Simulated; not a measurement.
# Na2Fe2F6, r2SCAN: a self-consistent calculation at fixed positions

Program: an electronic-structure code (development build), plane waves with its own PAW datasets. The cell is disordered. It was generated, and needn't be a real material.

## Input

Lengths are in Å, energies in eV and positions fractional. Keys for the starting density, mixing and convergence are left out.

```yaml
crystal:
  lattice:
    - [5.446319, -0.416591, -0.420317]
    - [0.838089, 4.717688, 0.339679]
    - [0.652816, -1.292081, 4.439259]
  atoms:
    - { symbol: Na, position: [0.942155, 0.865968, 0.834222] }
    - { symbol: Na, position: [0.629698, 0.132197, 0.44993] }
    - { symbol: Fe, position: [0.83094, 0.576341, 0.277978] }
    - { symbol: Fe, position: [0.283906, 0.549714, 0.358167] }
    - { symbol: F, position: [0.509083, 0.51889, 0.957063] }
    - { symbol: F, position: [0.800934, 0.412654, 0.831358] }
    - { symbol: F, position: [0.367058, 0.736256, 0.775438] }
    - { symbol: F, position: [0.422223, 0.903202, 0.086177] }
    - { symbol: F, position: [0.151041, 0.075709, 0.479128] }
    - { symbol: F, position: [0.084707, 0.199729, 0.188395] }
kpoints:
  mp_grid: { grid: [4, 4, 4], shift: [0.5, 0.5, 0.0] }
magnetization:
  spin_polarized: false
scf:
  occupations: { method: fermi_dirac }
  lower_state_search: "off"
hamiltonian:
  pseudopotentials: { kind: paw }
  xc: r2scan
basis:
  ecutwfc: 500
```

## Result

- Free energy: -16787.9814 eV per cell, -1678.7981 eV per atom (its zero depends on the PAW datasets)
- Energy extrapolated to zero smearing: -16787.8441 eV per cell
- Valence electrons: 92
- k-points at the start of the run: 32
- Spin: not polarised

Electrons near each atom are the smooth valence density's integral over a sphere (radii in Å: Na 1.40, Fe 1.40, F 0.96). The spheres may overlap, only waves up to 11 Å⁻¹ are summed, and the values aren't ionic charges.

| Atom | Electrons |
|---|---|
| Na 1 | 8.37 |
| Na 2 | 8.35 |
| Fe 3 | 15.23 |
| Fe 4 | 15.18 |
| F 5 | 6.76 |
| F 6 | 6.73 |
| F 7 | 6.75 |
| F 8 | 6.75 |
| F 9 | 6.69 |
| F 10 | 6.71 |

Long-wave Fourier components of the smooth valence density, as its integral over the cell times exp(-iG·r), in electrons:

| h k l | d, Å | Re | Im |
|---|---|---|---|
| 1 0 0 | 5.424 | 0.84 | -2.95 |
| 0 1 0 | 4.696 | -14.1 | 8.86 |
| 0 0 1 | 4.567 | -2.58 | -16.1 |
| 1 1 0 | 3.763 | 7.71 | -9.75 |
| 1 0 1 | 3.692 | -7.60 | 2.85 |
| 0 1 -1 | 3.637 | 3.18 | -3.70 |
| 1 -1 0 | 3.369 | -1.27 | -0.97 |
| 1 0 -1 | 3.324 | 1.90 | 8.27 |
| 1 1 -1 | 3.023 | 3.39 | -29.0 |
| 1 -1 1 | 3.018 | 7.32 | -1.87 |
| 0 1 1 | 3.002 | -5.49 | 17.6 |
| 1 1 1 | 2.799 | -0.05 | 2.73 |
| 2 0 0 | 2.712 | -6.52 | 14.0 |
| 1 -1 -1 | 2.482 | 2.27 | -3.82 |

This state isn't known to be the ground state.
